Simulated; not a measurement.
# Ca4Au4O2, a composed functional: a self-consistent calculation at fixed positions

Program: an electronic-structure code (development build), plane waves with its own PAW datasets. The cell is a known structure type with other elements put in, at an estimated volume. It was generated, and needn't be a real material.

## Input

Lengths are in Å, energies in eV and positions fractional. Keys for the starting density, mixing and convergence are left out.

```yaml
crystal:
  lattice:
    - [7.586772, 0.0, 0.0]
    - [0.0, 7.586772, 0.0]
    - [0.0, 0.0, 3.610654]
  atoms:
    - { symbol: Ca, position: [0.1733, 0.6733, 0.5] }
    - { symbol: Ca, position: [0.3267, 0.1733, 0.5] }
    - { symbol: Ca, position: [0.8267, 0.3267, 0.5] }
    - { symbol: Ca, position: [0.6733, 0.8267, 0.5] }
    - { symbol: Au, position: [0.62284, 0.12284, 0.0] }
    - { symbol: Au, position: [0.87716, 0.62284, 0.0] }
    - { symbol: Au, position: [0.37716, 0.87716, 0.0] }
    - { symbol: Au, position: [0.12284, 0.37716, 0.0] }
    - { symbol: O, position: [0.0, 0.0, 0.0] }
    - { symbol: O, position: [0.5, 0.5, 0.0] }
kpoints:
  mp_grid: { grid: [3, 3, 5], shift: [0.5, 0.5, 0.0] }
magnetization:
  spin_polarized: false
scf:
  occupations: { method: gaussian, width: 0.0919 }
  lower_state_search: "off"
hamiltonian:
  pseudopotentials: { kind: paw }
  xc: { exchange: { b88: 0.38, slater: 0.62 }, correlation: lyp }
basis:
  ecutwfc: 420
```

## Result

- Free energy: -59895.8508 eV per cell, -5989.5851 eV per atom (its zero depends on the PAW datasets)
- Energy extrapolated to zero smearing: -59895.8311 eV per cell
- Valence electrons: 128
- k-points at the start of the run: 9
- Spin: not polarised

Electrons near each atom are the smooth valence density's integral over a sphere (radii in Å: Ca 1.40, Au 1.40, O 0.95). The spheres may overlap, only waves up to 11 Å⁻¹ are summed, and the values aren't ionic charges.

| Atom | Electrons |
|---|---|
| Ca 1 | 8.55 |
| Ca 2 | 8.55 |
| Ca 3 | 8.55 |
| Ca 4 | 8.55 |
| Au 5 | 17.97 |
| Au 6 | 17.97 |
| Au 7 | 17.97 |
| Au 8 | 17.97 |
| O 9 | 5.28 |
| O 10 | 5.28 |

Long-wave Fourier components of the smooth valence density, as its integral over the cell times exp(-iG·r), in electrons:

| h k l | d, Å | Re | Im |
|---|---|---|---|
| 1 1 0 | 5.365 | -28.7 | 0.00 |
| 1 -1 0 | 5.365 | -28.7 | 0.00 |
| 0 2 0 | 3.793 | -3.27 | 0.00 |
| 2 0 0 | 3.793 | -3.27 | 0.00 |
| 0 0 1 | 3.611 | 38.3 | 0.00 |
| 1 2 0 | 3.393 | 18.1 | 0.00 |
| 1 -2 0 | 3.393 | -18.1 | 0.00 |
| 2 1 0 | 3.393 | -18.1 | 0.00 |
| 2 -1 0 | 3.393 | 18.1 | 0.00 |
| 1 1 1 | 2.995 | -10.4 | 0.00 |
| 1 1 -1 | 2.995 | -10.4 | 0.00 |
| 1 -1 1 | 2.995 | -10.4 | 0.00 |
| 1 -1 -1 | 2.995 | -10.4 | 0.00 |
| 2 2 0 | 2.682 | 15.0 | 0.00 |

This state isn't known to be the ground state.
